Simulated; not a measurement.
# B2Tm, PBE: a self-consistent calculation at fixed positions

Program: an electronic-structure code (development build), plane waves with its own PAW datasets. The cell is strained, with displaced atoms. It was generated, and needn't be a real material.

## Input

Lengths are in Å, energies in eV and positions fractional. Keys for the starting density, mixing and convergence are left out.

```yaml
crystal:
  lattice:
    - [1.65768, 2.943749, -0.022421]
    - [-1.652663, 2.940853, 0.028775]
    - [-0.058898, 0.00422, 3.759403]
  atoms:
    - { symbol: B, position: [0.306191, 0.364705, 0.514323] }
    - { symbol: B, position: [0.66976, 0.659407, 0.505154] }
    - { symbol: Tm, position: [0.001012, 0.013586, 0.979583] }
kpoints:
  mp_grid: { grid: [6, 6, 5], shift: [0.5, 0.0, 0.5] }
magnetization:
  spin_polarized: false
scf:
  occupations: { method: fermi_dirac }
  lower_state_search: "off"
hamiltonian:
  pseudopotentials: { kind: paw }
  xc: pbe
basis:
  ecutwfc: 420
```

## Result

- Free energy: -13224.2709 eV per cell, -4408.0903 eV per atom (its zero depends on the PAW datasets)
- Energy extrapolated to zero smearing: -13224.0904 eV per cell
- Valence electrons: 29
- k-points at the start of the run: 90
- Spin: not polarised

Electrons near each atom are the smooth valence density's integral over a sphere (radii in Å: B 1.15, Tm 1.40). The spheres may overlap, only waves up to 11 Å⁻¹ are summed, and the values aren't ionic charges.

| Atom | Electrons |
|---|---|
| B 1 | 2.86 |
| B 2 | 2.85 |
| Tm 3 | 21.06 |

Long-wave Fourier components of the smooth valence density, as its integral over the cell times exp(-iG·r), in electrons:

| h k l | d, Å | Re | Im |
|---|---|---|---|
| 0 0 1 | 3.758 | 13.8 | 2.52 |
| 1 1 0 | 2.942 | 14.2 | -1.43 |
| 1 0 0 | 2.887 | 14.3 | -0.18 |
| 0 1 0 | 2.882 | 13.7 | -1.19 |
| 1 1 1 | 2.319 | 13.9 | 0.43 |
| 0 1 1 | 2.319 | 14.2 | 0.41 |
| 1 0 -1 | 2.319 | 13.7 | -1.67 |
| 1 1 -1 | 2.314 | 13.7 | -2.80 |
| 1 0 1 | 2.261 | 13.5 | 1.57 |
| 0 1 -1 | 2.256 | 13.5 | -2.73 |
| 0 0 2 | 1.879 | 11.1 | 2.63 |
| 2 1 0 | 1.689 | 9.74 | -0.92 |
| 1 2 0 | 1.686 | 9.68 | -1.70 |
| 1 -1 0 | 1.655 | 9.48 | 0.77 |

This state isn't known to be the ground state.
